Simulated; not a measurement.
# Rh, PBE with spin-orbit coupling: a self-consistent calculation at fixed positions

Program: an electronic-structure code (development build), plane waves with its own PAW datasets. The cell matches entry 1534917 of the Crystallography Open Database, at 0.988 times its volume per atom.

## Input

Lengths are in Å, energies in eV and positions fractional. Keys for the starting density, mixing and convergence are left out.

```yaml
crystal:
  lattice:
    - [0.0, 1.90703, 1.90703]
    - [1.90703, 0.0, 1.90703]
    - [1.90703, 1.90703, 0.0]
  atoms:
    - { symbol: Rh, position: [0.0, 0.0, 0.0], spin: 1, spin_axis: [-0.66829, 0.73233, -0.13069] }
kpoints:
  mp_grid: { grid: [8, 8, 8], shift: [0.0, 0.0, 0.0] }
magnetization:
  noncollinear: true
  spin_orbit: true
scf:
  occupations: { method: fermi_dirac, width: 0.018 }
hamiltonian:
  pseudopotentials: { kind: paw_fr }
  xc: pbe
basis:
  ecutwfc: 420
```

## Result

- Free energy: -6404.6679 eV per cell, -6404.6679 eV per atom (its zero depends on the PAW datasets)
- Energy extrapolated to zero smearing: -6404.6666 eV per cell
- Valence electrons: 17
- k-points at the start of the run: 260
- Spin: spinor wavefunctions
- Total spin moment of the cell: about (0.0, 0.0, 0.0) μB

Electrons near each atom are the smooth valence density's integral over a sphere (radii in Å: Rh 1.40). The spheres may overlap, only waves up to 11 Å⁻¹ are summed, and the values aren't ionic charges. The spin moments are the program's own, under a smooth weight round each atom that overlaps its neighbours', so an atom can show some of a neighbour's spin and they needn't add up to the total.

| Atom | Electrons | Spin moment (x, y, z), μB |
|---|---|---|
| Rh 1 | 16.41 | -0.01, 0.01, 0.00 |

Long-wave Fourier components of the smooth valence density, as its integral over the cell times exp(-iG·r), in electrons:

| h k l | d, Å | Re | Im |
|---|---|---|---|
| 0 0 1 | 2.202 | 7.61 | 0.00 |
| 0 1 0 | 2.202 | 7.61 | 0.00 |
| 1 0 0 | 2.202 | 7.61 | 0.00 |
| 1 1 1 | 2.202 | 7.61 | 0.00 |
| 0 1 1 | 1.907 | 6.16 | 0.00 |
| 1 0 1 | 1.907 | 6.16 | 0.00 |
| 1 1 0 | 1.907 | 6.16 | 0.00 |
| 0 1 -1 | 1.349 | 2.83 | 0.00 |
| 1 0 -1 | 1.349 | 2.83 | 0.00 |
| 1 1 2 | 1.349 | 2.83 | 0.00 |
| 1 2 1 | 1.349 | 2.83 | 0.00 |
| 1 -1 0 | 1.349 | 2.83 | 0.00 |
| 2 1 1 | 1.349 | 2.83 | 0.00 |
| 1 1 -1 | 1.150 | 1.60 | 0.00 |

This state isn't known to be the ground state.
